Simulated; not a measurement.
# F6Cs2Zr, PBE: a self-consistent calculation at fixed positions

Program: an electronic-structure code (development build), plane waves with its own PAW datasets. The cell is a known structure type with other elements put in, then strained and with its atoms displaced. It was generated, and needn't be a real material.

## Input

Lengths are in Å, energies in eV and positions fractional. Keys for the starting density, mixing and convergence are left out.

```yaml
crystal:
  lattice:
    - [6.273499, 0.083742, 0.068487]
    - [-3.064227, 5.292505, -0.15148]
    - [0.053589, -0.105925, 4.917677]
  atoms:
    - { symbol: F, position: [0.162596, 0.826946, 0.19882] }
    - { symbol: F, position: [0.181772, 0.340908, 0.196846] }
    - { symbol: F, position: [0.660089, 0.826258, 0.208249] }
    - { symbol: F, position: [0.828501, 0.168489, 0.809789] }
    - { symbol: F, position: [0.340259, 0.166349, 0.800443] }
    - { symbol: F, position: [0.830161, 0.67452, 0.789837] }
    - { symbol: Cs, position: [0.308973, 0.653365, 0.692958] }
    - { symbol: Cs, position: [0.670329, 0.338962, 0.318657] }
    - { symbol: Zr, position: [0.99384, 0.002235, 2.1e-05] }
kpoints:
  mp_grid: { grid: [4, 4, 4], shift: [0.0, 0.5, 0.0] }
magnetization:
  spin_polarized: false
scf:
  occupations: { method: fermi_dirac }
  lower_state_search: "off"
hamiltonian:
  pseudopotentials: { kind: paw }
  xc: pbe
basis:
  ecutwfc: 420
```

## Result

- Free energy: -20388.8288 eV per cell, -2265.4254 eV per atom (its zero depends on the PAW datasets)
- Energy extrapolated to zero smearing: -20388.8288 eV per cell
- Valence electrons: 72
- k-points at the start of the run: 32
- Spin: not polarised

Electrons near each atom are the smooth valence density's integral over a sphere (radii in Å: F 0.96, Cs 1.40, Zr 1.40). The spheres may overlap, only waves up to 11 Å⁻¹ are summed, and the values aren't ionic charges.

| Atom | Electrons |
|---|---|
| F 1 | 6.70 |
| F 2 | 6.73 |
| F 3 | 6.70 |
| F 4 | 6.72 |
| F 5 | 6.70 |
| F 6 | 6.73 |
| Cs 7 | 6.72 |
| Cs 8 | 6.72 |
| Zr 9 | 10.28 |

Long-wave Fourier components of the smooth valence density, as its integral over the cell times exp(-iG·r), in electrons:

| h k l | d, Å | Re | Im |
|---|---|---|---|
| 1 0 0 | 5.471 | 9.12 | -0.06 |
| 1 -1 0 | 5.340 | 9.10 | 0.01 |
| 0 1 0 | 5.329 | 8.20 | 0.29 |
| 0 0 1 | 4.913 | 16.0 | 0.08 |
| 0 1 -1 | 3.694 | 7.16 | -1.10 |
| 1 -1 1 | 3.693 | 13.6 | 0.52 |
| 1 0 -1 | 3.661 | 13.4 | -0.89 |
| 1 0 1 | 3.651 | 6.78 | 0.22 |
| 1 -1 -1 | 3.543 | 6.13 | 1.47 |
| 0 1 1 | 3.536 | 14.2 | -0.17 |
| 2 -1 0 | 3.135 | 1.11 | 0.76 |
| 1 1 0 | 3.128 | 1.20 | 1.93 |
| 1 -2 0 | 3.055 | 0.99 | -0.70 |
| 2 0 0 | 2.736 | -13.9 | 0.18 |

This state isn't known to be the ground state.
